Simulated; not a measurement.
# H4S4, a composed functional: a self-consistent calculation at fixed positions

Program: an electronic-structure code (development build), plane waves with its own PAW datasets. The cell is a known structure type with other elements put in, then strained and with its atoms displaced. It was generated, and needn't be a real material.

## Input

Lengths are in Å, energies in eV and positions fractional. Keys for the starting density, mixing and convergence are left out.

```yaml
crystal:
  lattice:
    - [1.623367, 2.822589, -0.01735]
    - [-1.642425, 2.833592, -0.012884]
    - [-0.018995, -0.074239, 13.987557]
  atoms:
    - { symbol: H, position: [0.074469, 0.99325, 0.083913] }
    - { symbol: H, position: [0.953114, 0.059188, 0.933662] }
    - { symbol: S, position: [0.351895, 0.37443, 0.634996] }
    - { symbol: S, position: [0.336208, 0.32559, 0.351286] }
    - { symbol: S, position: [0.651626, 0.702532, 0.156238] }
    - { symbol: S, position: [0.711676, 0.656644, 0.848771] }
    - { symbol: H, position: [0.668359, 0.645429, 0.580824] }
    - { symbol: H, position: [0.686723, 0.728565, 0.424812] }
kpoints:
  mp_grid: { grid: [6, 6, 2], shift: [0.5, 0.5, 0.0] }
magnetization:
  spin_polarized: false
scf:
  occupations: { method: fermi_dirac }
  lower_state_search: "off"
hamiltonian:
  pseudopotentials: { kind: paw }
  xc: { exchange: r2scan, correlation: pbe }
basis:
  ecutwfc: 500
```

## Result

- Free energy: -3676.8887 eV per cell, -459.6111 eV per atom (its zero depends on the PAW datasets)
- Energy extrapolated to zero smearing: -3676.7854 eV per cell
- Valence electrons: 28
- k-points at the start of the run: 36
- Spin: not polarised

Electrons near each atom are the smooth valence density's integral over a sphere (radii in Å: H 0.66, S 1.32). The spheres may overlap, only waves up to 11 Å⁻¹ are summed, and the values aren't ionic charges.

| Atom | Electrons |
|---|---|
| H 1 | 0.44 |
| H 2 | 0.41 |
| S 3 | 4.93 |
| S 4 | 4.85 |
| S 5 | 4.87 |
| S 6 | 4.81 |
| H 7 | 0.47 |
| H 8 | 0.43 |

Long-wave Fourier components of the smooth valence density, as its integral over the cell times exp(-iG·r), in electrons:

| h k l | d, Å | Re | Im |
|---|---|---|---|
| 0 0 1 | 13.987 | -0.67 | -0.47 |
| 0 0 2 | 6.994 | -3.76 | -0.23 |
| 0 0 3 | 4.662 | -0.62 | 1.31 |
| 0 0 4 | 3.497 | -11.2 | -0.54 |
| 0 1 0 | 2.836 | -4.01 | 1.13 |
| 1 1 0 | 2.828 | -4.10 | -0.25 |
| 1 0 0 | 2.820 | -3.92 | 1.05 |
| 0 0 5 | 2.797 | 1.58 | 0.39 |
| 0 1 -1 | 2.781 | 1.73 | 4.54 |
| 0 1 1 | 2.778 | 1.65 | 2.48 |
| 1 1 -1 | 2.778 | 0.93 | -4.69 |
| 1 0 -1 | 2.768 | 2.25 | 3.12 |
| 1 1 1 | 2.766 | 0.34 | -3.36 |
| 1 0 1 | 2.760 | 1.10 | 4.11 |

This state isn't known to be the ground state.
